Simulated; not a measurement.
# Ag2Be4, PBE: a self-consistent calculation at fixed positions

Program: an electronic-structure code (development build), plane waves with its own PAW datasets. The cell is disordered. It was generated, and needn't be a real material.

## Input

Lengths are in Å, energies in eV and positions fractional. Keys for the starting density, mixing and convergence are left out.

```yaml
crystal:
  lattice:
    - [4.813455, -0.044749, 0.295623]
    - [-1.000643, 3.577916, 0.319027]
    - [0.25532, 0.499792, 3.928925]
  atoms:
    - { symbol: Ag, position: [0.751258, 0.549621, 0.11439] }
    - { symbol: Ag, position: [0.558623, 0.885385, 0.566553] }
    - { symbol: Be, position: [0.373886, 0.254164, 0.875599] }
    - { symbol: Be, position: [0.083639, 0.674667, 0.48258] }
    - { symbol: Be, position: [0.036989, 0.169453, 0.258202] }
    - { symbol: Be, position: [0.973549, 0.147993, 0.770694] }
kpoints:
  mp_grid: { grid: [4, 5, 5], shift: [0.5, 0.5, 0.0] }
magnetization:
  spin_polarized: false
scf:
  occupations: { method: fermi_dirac }
  lower_state_search: "off"
hamiltonian:
  pseudopotentials: { kind: paw }
  xc: pbe
basis:
  ecutwfc: 420
```

## Result

- Free energy: -15548.0271 eV per cell, -2591.3379 eV per atom (its zero depends on the PAW datasets)
- Energy extrapolated to zero smearing: -15548.0054 eV per cell
- Valence electrons: 46
- k-points at the start of the run: 50
- Spin: not polarised

Electrons near each atom are the smooth valence density's integral over a sphere (radii in Å: Ag 1.40, Be 1.31). The spheres may overlap, only waves up to 11 Å⁻¹ are summed, and the values aren't ionic charges.

| Atom | Electrons |
|---|---|
| Ag 1 | 18.49 |
| Ag 2 | 18.48 |
| Be 3 | 2.21 |
| Be 4 | 2.25 |
| Be 5 | 2.61 |
| Be 6 | 2.58 |

Long-wave Fourier components of the smooth valence density, as its integral over the cell times exp(-iG·r), in electrons:

| h k l | d, Å | Re | Im |
|---|---|---|---|
| 1 0 0 | 4.561 | -11.8 | 19.7 |
| 0 0 1 | 3.831 | -2.55 | -3.12 |
| 0 1 0 | 3.491 | -2.23 | 11.8 |
| 1 -1 0 | 3.294 | -1.37 | -0.48 |
| 1 0 1 | 3.244 | 17.3 | 0.11 |
| 0 1 1 | 2.943 | -17.6 | 6.10 |
| 1 0 -1 | 2.698 | 3.42 | 9.58 |
| 1 -1 -1 | 2.611 | 18.9 | -12.9 |
| 1 1 0 | 2.439 | -13.0 | -13.7 |
| 1 -1 1 | 2.398 | -3.15 | -19.6 |
| 1 1 1 | 2.355 | 1.16 | -5.97 |
| 0 1 -1 | 2.325 | -13.4 | -13.3 |
| 2 0 0 | 2.281 | -2.01 | -6.53 |
| 2 -1 0 | 2.245 | 10.3 | -6.51 |

This state isn't known to be the ground state.
